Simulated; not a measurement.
# Ge2Lu2Au2, r2SCAN: a self-consistent calculation at fixed positions

Program: an electronic-structure code (development build), plane waves with its own PAW datasets. The cell is strained, with displaced atoms. It was generated, and needn't be a real material.

## Input

Lengths are in Å, energies in eV and positions fractional. Keys for the starting density, mixing and convergence are left out.

```yaml
crystal:
  lattice:
    - [4.25265, 0.023442, 0.04389]
    - [-2.106024, 3.768924, 0.015123]
    - [0.071326, 0.069557, 6.944558]
  atoms:
    - { symbol: Ge, position: [0.259996, 0.672071, 0.284882] }
    - { symbol: Ge, position: [0.637803, 0.304812, 0.759336] }
    - { symbol: Lu, position: [0.047699, 0.95275, 0.962346] }
    - { symbol: Lu, position: [0.917458, 0.942889, 0.536475] }
    - { symbol: Au, position: [0.329192, 0.700653, 0.692403] }
    - { symbol: Au, position: [0.613297, 0.309528, 0.210406] }
kpoints:
  mp_grid: { grid: [5, 5, 3], shift: [0.5, 0.0, 0.5] }
magnetization:
  spin_polarized: false
scf:
  occupations: { method: cold, width: 0.144 }
  lower_state_search: "off"
hamiltonian:
  pseudopotentials: { kind: paw }
  xc: r2scan
basis:
  ecutwfc: 500
```

## Result

- Free energy: -64422.1679 eV per cell, -10737.0280 eV per atom (its zero depends on the PAW datasets)
- Energy extrapolated to zero smearing: -64422.1660 eV per cell
- Valence electrons: 116
- k-points at the start of the run: 38
- Spin: not polarised

Electrons near each atom are the smooth valence density's integral over a sphere (radii in Å: Ge 1.40, Lu 1.40, Au 1.40). The spheres may overlap, only waves up to 11 Å⁻¹ are summed, and the values aren't ionic charges.

| Atom | Electrons |
|---|---|
| Ge 1 | 13.26 |
| Ge 2 | 13.54 |
| Lu 3 | 23.07 |
| Lu 4 | 23.24 |
| Au 5 | 18.45 |
| Au 6 | 18.12 |

Long-wave Fourier components of the smooth valence density, as the integral over the cell of the density times exp(-iG·r), in electrons:

| h k l | d, Å | Re | Im |
|---|---|---|---|
| 0 0 1 | 6.942 | -3.93 | 10.2 |
| 0 1 0 | 3.780 | 18.4 | 12.1 |
| 1 0 0 | 3.723 | 10.2 | -1.78 |
| 1 -1 0 | 3.689 | 6.10 | -14.5 |
| 0 0 2 | 3.471 | -8.09 | -9.05 |
| 0 1 1 | 3.348 | -5.76 | -0.77 |
| 1 0 1 | 3.319 | 0.86 | 0.00 |
| 0 1 -1 | 3.293 | 8.33 | -20.9 |
| 1 -1 1 | 3.269 | -3.44 | -13.6 |
| 1 -1 -1 | 3.247 | 4.98 | -27.3 |
| 1 0 -1 | 3.244 | 1.16 | -10.5 |
| 0 1 2 | 2.582 | 38.5 | 13.2 |
| 1 0 2 | 2.574 | 47.5 | 11.6 |
| 1 -1 2 | 2.538 | 48.3 | 2.16 |

This state isn't known to be the ground state.
